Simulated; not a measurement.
# PtC2, r2SCAN with spin-orbit coupling: a self-consistent calculation at fixed positions

Program: an electronic-structure code (development build), plane waves with its own PAW datasets. The cell is a known structure type with other elements put in, at an estimated volume. It was generated, and needn't be a real material.

## Input

Lengths are in Å, energies in eV and positions fractional. Keys for the starting density, mixing and convergence are left out.

```yaml
crystal:
  lattice:
    - [0.0, 2.543415, 2.543415]
    - [2.543415, 0.0, 2.543415]
    - [2.543415, 2.543415, 0.0]
  atoms:
    - { symbol: Pt, position: [0.0, 0.0, 0.0] }
    - { symbol: C, position: [0.25, 0.25, 0.25] }
    - { symbol: C, position: [0.75, 0.75, 0.75] }
kpoints:
  mp_grid: { grid: [6, 6, 6], shift: [0.0, 0.0, 0.0] }
magnetization:
  noncollinear: true
  spin_orbit: true
scf:
  occupations: { method: fermi_dirac, width: 0.0277 }
hamiltonian:
  pseudopotentials: { kind: paw_fr }
  xc: r2scan
basis:
  ecutwfc: 500
```

## Result

- Free energy: -13009.0499 eV per cell, -4336.3500 eV per atom (its zero depends on the PAW datasets)
- Energy extrapolated to zero smearing: -13009.0469 eV per cell
- Valence electrons: 26
- k-points at the start of the run: 16
- Spin: spinor wavefunctions, with every site's spin moment under 0.01 μB

Electrons near each atom are the smooth valence density's integral over a sphere (radii in Å: Pt 1.40, C 1.06). The spheres may overlap, only waves up to 11 Å⁻¹ are summed, and the values aren't ionic charges.

| Atom | Electrons |
|---|---|
| Pt 1 | 17.39 |
| C 2 | 3.55 |
| C 3 | 3.55 |

Long-wave Fourier components of the smooth valence density, as its integral over the cell times exp(-iG·r), in electrons:

| h k l | d, Å | Re | Im |
|---|---|---|---|
| 0 0 1 | 2.937 | 10.5 | 0.00 |
| 0 1 0 | 2.937 | 10.5 | 0.00 |
| 1 0 0 | 2.937 | 10.5 | 0.00 |
| 1 1 1 | 2.937 | 10.5 | 0.00 |
| 0 1 1 | 2.543 | 5.41 | 0.00 |
| 1 0 1 | 2.543 | 5.41 | 0.00 |
| 1 1 0 | 2.543 | 5.41 | 0.00 |
| 1 2 1 | 1.798 | 6.79 | 0.00 |
| 2 1 1 | 1.798 | 6.79 | 0.00 |
| 0 1 -1 | 1.798 | 6.79 | 0.00 |
| 1 0 -1 | 1.798 | 6.79 | 0.00 |
| 1 1 2 | 1.798 | 6.79 | 0.00 |
| 1 -1 0 | 1.798 | 6.79 | 0.00 |
| 0 1 2 | 1.534 | 3.48 | 0.00 |

This state isn't known to be the ground state.
